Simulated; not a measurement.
# Fe2Ti2O6, PBE +U: a self-consistent calculation at fixed positions

Program: an electronic-structure code (development build), plane waves with its own PAW datasets. The cell matches entry 9006335 of the Crystallography Open Database, at 1.003 times its volume per atom.

## Input

Lengths are in Å, energies in eV and positions fractional. Keys for the starting density, mixing and convergence are left out.

```yaml
crystal:
  lattice:
    - [2.5640086, 1.48033019, 4.59091732]
    - [-2.5640086, 1.48033019, 4.59091732]
    - [0.0, -2.96066038, 4.59091732]
  atoms:
    - { symbol: Fe, position: [0.2871, 0.2871, 0.2871], spin: 4.0 }
    - { symbol: Fe, position: [0.7871, 0.7871, 0.7871], spin: -4.0 }
    - { symbol: Ti, position: [0.0, 0.0, 0.0], spin: 1.0 }
    - { symbol: Ti, position: [0.5, 0.5, 0.5], spin: -1.0 }
    - { symbol: O, position: [0.109, 0.3638, 0.7195] }
    - { symbol: O, position: [0.7195, 0.109, 0.3638] }
    - { symbol: O, position: [0.3638, 0.7195, 0.109] }
    - { symbol: O, position: [0.2195, 0.8638, 0.609] }
    - { symbol: O, position: [0.8638, 0.609, 0.2195] }
    - { symbol: O, position: [0.609, 0.2195, 0.8638] }
kpoints:
  mp_grid: { grid: [4, 4, 4], shift: [0.0, 0.0, 0.0] }
magnetization:
  spin_polarized: true
scf:
  occupations: { method: fermi_dirac }
hamiltonian:
  pseudopotentials: { kind: paw }
  xc: pbe
  hubbard:
    projectors: all-electron-ortho-atomic
    sites:
      - { species: Fe, l: d, u_eff: 5.31 }
      - { species: Ti, l: d, u_eff: 5.39 }
basis:
  ecutwfc: 420
```

## Result

- Free energy: -17360.1213 eV per cell, -1736.0121 eV per atom (its zero depends on the PAW datasets)
- Energy extrapolated to zero smearing: -17360.1213 eV per cell
- Valence electrons: 92
- k-points at the start of the run: 36 (the crystal's symmetry wasn't imposed)
- Spin: collinear
- Total spin moment of the cell: about 0.0 μB

Electrons near each atom are the smooth valence density's integral over a sphere (radii in Å: Fe 1.40, Ti 1.40, O 0.95). The spheres may overlap, only waves up to 11 Å⁻¹ are summed, and the values aren't ionic charges. The spin moments are the program's own, from other spheres that don't overlap.

| Atom | Electrons | Spin moment, μB |
|---|---|---|
| Fe 1 | 15.51 | 3.40 |
| Fe 2 | 15.51 | -3.40 |
| Ti 3 | 11.77 | -0.03 |
| Ti 4 | 11.77 | 0.03 |
| O 5 | 5.79 | 0.00 |
| O 6 | 5.79 | 0.00 |
| O 7 | 5.79 | 0.01 |
| O 8 | 5.79 | 0.00 |
| O 9 | 5.79 | 0.00 |
| O 10 | 5.79 | -0.01 |

Long-wave Fourier components of the smooth valence density, as its integral over the cell times exp(-iG·r), in electrons:

| h k l | d, Å | Re | Im |
|---|---|---|---|
| 0 1 1 | 3.732 | -2.40 | 13.3 |
| 1 0 1 | 3.732 | -2.46 | 13.3 |
| 1 1 0 | 3.732 | -2.40 | 13.3 |
| 1 2 1 | 2.721 | 22.4 | -17.9 |
| 2 1 1 | 2.721 | 22.3 | -17.8 |
| 1 1 2 | 2.721 | 22.3 | -17.8 |
| 1 -1 0 | 2.564 | 21.7 | 0.00 |
| 0 1 -1 | 2.564 | 21.7 | 0.00 |
| 1 0 -1 | 2.564 | 21.5 | 0.00 |
| 1 2 2 | 2.341 | -0.02 | 0.02 |
| 2 2 1 | 2.341 | 0.02 | -0.02 |
| 2 2 2 | 2.296 | -8.25 | 4.20 |
| 0 2 1 | 2.239 | -16.0 | -6.14 |
| 2 0 1 | 2.239 | 16.0 | 6.12 |

This state isn't known to be the ground state.
